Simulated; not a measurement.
# Br2Ce2O2, HSE06: a self-consistent calculation at fixed positions

Program: an electronic-structure code (development build), plane waves with its own PAW datasets. The cell is a known structure type with other elements put in, at an estimated volume. It was generated, and needn't be a real material.

## Input

Lengths are in Å, energies in eV and positions fractional. Keys for the starting density, mixing and convergence are left out.

```yaml
crystal:
  lattice:
    - [4.182481, 0.0, 0.0]
    - [0.0, 4.182481, 0.0]
    - [0.0, 0.0, 7.014605]
  atoms:
    - { symbol: Br, position: [0.25, 0.25, 0.6299] }
    - { symbol: Br, position: [0.75, 0.75, 0.3701] }
    - { symbol: Ce, position: [0.25, 0.25, 0.17482] }
    - { symbol: Ce, position: [0.75, 0.75, 0.82518] }
    - { symbol: O, position: [0.25, 0.75, 0.0] }
    - { symbol: O, position: [0.75, 0.25, 0.0] }
kpoints:
  mp_grid: { grid: [3, 3, 2], shift: [0, 0, 0] }
magnetization:
  spin_polarized: false
scf:
  occupations: { method: fermi_dirac }
hamiltonian:
  pseudopotentials: { kind: paw }
  xc: hse06
basis:
  ecutwfc: 420
```

## Result

The hybrid ran on the mesh above. Its free energy and density were then corrected to a 4×4×3 mesh, by adding the change that a PBE run showed between the two meshes.

- Free energy: -19873.0745 eV per cell, -3312.1791 eV per atom (its zero depends on the PAW datasets)
- Valence electrons: 50
- k-points at the start of the run: 6
- Spin: not polarised

Electrons near each atom are the smooth valence density's integral over a sphere (radii in Å: Br 1.40, Ce 1.40, O 0.95). The spheres may overlap, only waves up to 11 Å⁻¹ are summed, and the values aren't ionic charges.

| Atom | Electrons |
|---|---|
| Br 1 | 6.17 |
| Br 2 | 6.17 |
| Ce 3 | 9.22 |
| Ce 4 | 9.22 |
| O 5 | 5.71 |
| O 6 | 5.71 |

Long-wave Fourier components of the smooth valence density, as its integral over the cell times exp(-iG·r), in electrons:

| h k l | d, Å | Re | Im |
|---|---|---|---|
| 0 0 1 | 7.015 | 12.2 | 0.00 |
| 0 1 1 | 3.592 | -4.94 | 0.00 |
| 0 1 -1 | 3.592 | 4.94 | 0.00 |
| 1 0 1 | 3.592 | -4.94 | 0.00 |
| 1 0 -1 | 3.592 | 4.94 | 0.00 |
| 0 0 2 | 3.507 | 2.78 | 0.00 |
| 1 1 0 | 2.958 | -5.37 | 0.00 |
| 1 -1 0 | 2.958 | 5.37 | 0.00 |
| 1 1 1 | 2.725 | 8.33 | 0.00 |
| 1 1 -1 | 2.725 | 8.33 | 0.00 |
| 1 -1 1 | 2.725 | -8.33 | 0.00 |
| 1 -1 -1 | 2.725 | -8.33 | 0.00 |
| 0 1 2 | 2.688 | -10.6 | 0.00 |
| 0 1 -2 | 2.688 | 10.6 | 0.00 |

A later search on this cell and these settings reached a state 16 meV per atom lower, so the state above isn't the ground state.
